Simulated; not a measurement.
# Y2As2O8, PBE: a self-consistent calculation at fixed positions

Program: an electronic-structure code (development build), plane waves with its own PAW datasets. The cell is strained, with displaced atoms. It was generated, and needn't be a real material.

## Input

Lengths are in Å, energies in eV and positions fractional. Keys for the starting density, mixing and convergence are left out.

```yaml
crystal:
  lattice:
    - [-3.470698, 3.442189, 3.165717]
    - [3.463197, -3.43471, 3.149253]
    - [3.467361, 3.431372, -3.157497]
  atoms:
    - { symbol: "Y", position: [0.008658, 0.001554, 0.010549] }
    - { symbol: "Y", position: [0.752413, 0.232918, 0.48751] }
    - { symbol: As, position: [0.504137, 0.492001, 0.998016] }
    - { symbol: As, position: [0.239795, 0.736338, 0.496115] }
    - { symbol: O, position: [0.484589, 0.323889, 0.182187] }
    - { symbol: O, position: [0.034113, 0.375005, 0.328996] }
    - { symbol: O, position: [0.119076, 0.297867, 0.818682] }
    - { symbol: O, position: [0.041803, 0.732716, 0.664942] }
    - { symbol: O, position: [0.26988, 0.953088, 0.320282] }
    - { symbol: O, position: [0.692272, 0.501773, 0.820167] }
    - { symbol: O, position: [0.619754, 0.959528, 0.676925] }
    - { symbol: O, position: [0.713806, 0.909945, 0.197534] }
kpoints:
  mp_grid: { grid: [4, 4, 4], shift: [0.5, 0.5, 0.0] }
magnetization:
  spin_polarized: false
scf:
  occupations: { method: fermi_dirac }
  lower_state_search: "off"
hamiltonian:
  pseudopotentials: { kind: paw }
  xc: pbe
basis:
  ecutwfc: 420
```

## Result

- Free energy: -21954.8855 eV per cell, -1829.5738 eV per atom (its zero depends on the PAW datasets)
- Energy extrapolated to zero smearing: -21954.8855 eV per cell
- Valence electrons: 100
- k-points at the start of the run: 32
- Spin: not polarised

Electrons near each atom are the smooth valence density's integral over a sphere (radii in Å: Y 1.40, As 1.40, O 0.95). The spheres may overlap, only waves up to 11 Å⁻¹ are summed, and the values aren't ionic charges.

| Atom | Electrons |
|---|---|
| Y 1 | 9.14 |
| Y 2 | 9.44 |
| As 3 | 15.97 |
| As 4 | 16.07 |
| O 5 | 5.88 |
| O 6 | 5.87 |
| O 7 | 5.76 |
| O 8 | 5.79 |
| O 9 | 5.76 |
| O 10 | 5.77 |
| O 11 | 5.76 |
| O 12 | 5.74 |

Long-wave Fourier components of the smooth valence density, as the integral over the cell of the density times exp(-iG·r), in electrons:

| h k l | d, Å | Re | Im |
|---|---|---|---|
| 1 -1 0 | 4.883 | -1.02 | -0.56 |
| 0 0 1 | 4.878 | -1.53 | -1.65 |
| 1 0 -1 | 4.673 | -5.85 | 4.13 |
| 0 1 0 | 4.662 | -3.41 | 1.18 |
| 1 0 0 | 4.656 | -2.19 | -2.57 |
| 0 1 -1 | 4.645 | -4.05 | -4.17 |
| 1 -1 -1 | 3.465 | 40.1 | -2.25 |
| 1 -1 1 | 3.437 | 41.0 | -1.55 |
| 1 1 -1 | 3.158 | 0.88 | -0.40 |
| 2 -1 -1 | 2.783 | -10.5 | -14.1 |
| 1 0 -2 | 2.779 | -9.75 | -12.3 |
| 0 1 1 | 2.777 | -12.0 | -14.1 |
| 1 -2 0 | 2.776 | -13.5 | 15.0 |
| 2 -1 0 | 2.772 | -13.7 | 11.8 |

This state isn't known to be the ground state.
